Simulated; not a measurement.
# NiI2, HSE06: a self-consistent calculation at fixed positions

Program: an electronic-structure code (development build), plane waves with its own PAW datasets. The cell is a known structure type with other elements put in, then strained and with its atoms displaced. It was generated, and needn't be a real material.

## Input

Lengths are in Å, energies in eV and positions fractional. Keys for the starting density, mixing and convergence are left out.

```yaml
crystal:
  lattice:
    - [1.878884, 3.401267, 0.096058]
    - [-2.052626, 3.501577, 4.3e-05]
    - [0.161237, 0.093174, 6.701511]
  atoms:
    - { symbol: Ni, position: [0.973411, 0.972636, 0.031421] }
    - { symbol: I, position: [0.28793, 0.341582, 0.235543] }
    - { symbol: I, position: [0.621988, 0.634239, 0.749082] }
kpoints:
  mp_grid: { grid: [3, 3, 2], shift: [0, 0, 0] }
magnetization:
  spin_polarized: false
scf:
  occupations: { method: fermi_dirac }
hamiltonian:
  pseudopotentials: { kind: paw }
  xc: hse06
basis:
  ecutwfc: 420
```

## Result

The hybrid ran on the mesh above. Its free energy and density were then corrected to a 5×5×3 mesh, by adding the change that a PBE run showed between the two meshes.

- Free energy: -20872.7881 eV per cell, -6957.5960 eV per atom (its zero depends on the PAW datasets)
- Valence electrons: 52
- k-points at the start of the run: 10
- Spin: not polarised

Electrons near each atom are the smooth valence density's integral over a sphere (radii in Å: Ni 1.38, I 1.40). The spheres may overlap, only waves up to 11 Å⁻¹ are summed, and the values aren't ionic charges.

| Atom | Electrons |
|---|---|
| Ni 1 | 17.22 |
| I 2 | 15.13 |
| I 3 | 15.05 |

Long-wave Fourier components of the smooth valence density, as its integral over the cell times exp(-iG·r), in electrons:

| h k l | d, Å | Re | Im |
|---|---|---|---|
| 0 0 1 | 6.693 | 17.8 | -3.17 |
| 0 1 0 | 3.489 | 0.52 | 1.42 |
| 1 1 0 | 3.447 | 5.42 | 1.74 |
| 0 0 2 | 3.347 | -8.75 | -7.63 |
| 1 0 0 | 3.337 | 3.48 | -0.72 |
| 0 1 -1 | 3.131 | 28.9 | 5.47 |
| 1 1 1 | 3.102 | 30.7 | 9.31 |
| 0 1 1 | 3.058 | -3.05 | -2.44 |
| 1 0 1 | 3.056 | -3.53 | -6.33 |
| 1 1 -1 | 3.028 | -6.49 | 1.15 |
| 1 0 -1 | 2.921 | 28.8 | 8.73 |
| 0 1 -2 | 2.451 | 21.3 | 6.37 |
| 1 1 2 | 2.438 | 18.9 | 2.62 |
| 1 0 2 | 2.433 | 18.2 | -0.18 |

This state isn't known to be the ground state.
